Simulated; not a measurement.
# Se4Tl2Fe2, PBE with spin-orbit coupling: a self-consistent calculation at fixed positions

Program: an electronic-structure code (development build), plane waves with its own PAW datasets. The cell matches entry 1524708 of the Crystallography Open Database, at 0.994 times its volume per atom.

## Input

Lengths are in Å, energies in eV and positions fractional. Keys for the starting density, mixing and convergence are left out.

```yaml
crystal:
  lattice:
    - [0.0, 5.479261, 0.0]
    - [5.97479, -2.73963, 0.0]
    - [3.349675, 0.0, -6.256298]
  atoms:
    - { symbol: Se, position: [0.5357, 0.0714, 0.7101] }
    - { symbol: Se, position: [0.4643, 0.9286, 0.2899] }
    - { symbol: Tl, position: [0.1752, 0.3504, 0.3686] }
    - { symbol: Tl, position: [0.8248, 0.6496, 0.6314] }
    - { symbol: Fe, position: [0.2493, 0.0, 0.0] }
    - { symbol: Fe, position: [0.7507, 0.0, 0.0] }
    - { symbol: Se, position: [0.1783, 0.3566, 0.9093] }
    - { symbol: Se, position: [0.8217, 0.6434, 0.0907] }
kpoints:
  mp_grid: { grid: [4, 4, 3], shift: [0.0, 0.5, 0.5] }
magnetization:
  noncollinear: true
  spin_orbit: true
scf:
  occupations: { method: fermi_dirac }
hamiltonian:
  pseudopotentials: { kind: paw_fr }
  xc: pbe
basis:
  ecutwfc: 420
```

## Result

- Free energy: -53799.9825 eV per cell, -6724.9978 eV per atom (its zero depends on the PAW datasets)
- Energy extrapolated to zero smearing: -53799.8695 eV per cell
- Valence electrons: 122
- k-points at the start of the run: 16
- Spin: spinor wavefunctions, with every site's spin moment under 0.01 μB

Electrons near each atom are the smooth valence density's integral over a sphere (radii in Å: Se 1.40, Tl 1.40, Fe 1.40). The spheres may overlap, only waves up to 11 Å⁻¹ are summed, and the values aren't ionic charges.

| Atom | Electrons |
|---|---|
| Se 1 | 15.01 |
| Se 2 | 15.01 |
| Tl 3 | 11.15 |
| Tl 4 | 11.15 |
| Fe 5 | 15.85 |
| Fe 6 | 15.85 |
| Se 7 | 15.01 |
| Se 8 | 15.01 |

Long-wave Fourier components of the smooth valence density, as its integral over the cell times exp(-iG·r), in electrons:

| h k l | d, Å | Re | Im |
|---|---|---|---|
| 0 0 1 | 6.256 | 31.6 | 0.00 |
| 0 1 1 | 5.509 | 27.3 | 0.00 |
| 0 1 0 | 5.267 | 24.0 | 0.00 |
| 1 0 0 | 4.861 | -5.57 | 0.00 |
| 1 -1 0 | 4.861 | -5.57 | 0.00 |
| 1 0 1 | 4.322 | 5.22 | 0.00 |
| 1 -1 -1 | 4.322 | 5.22 | 0.00 |
| 0 1 2 | 3.515 | 25.2 | 0.00 |
| 1 0 -1 | 3.488 | 13.6 | 0.00 |
| 1 -1 1 | 3.488 | 13.6 | 0.00 |
| 0 1 -1 | 3.329 | 2.56 | 0.00 |
| 1 1 1 | 3.211 | -18.8 | 0.00 |
| 1 -2 -1 | 3.211 | -18.8 | 0.00 |
| 0 0 2 | 3.128 | 11.9 | 0.00 |

This state isn't known to be the ground state.
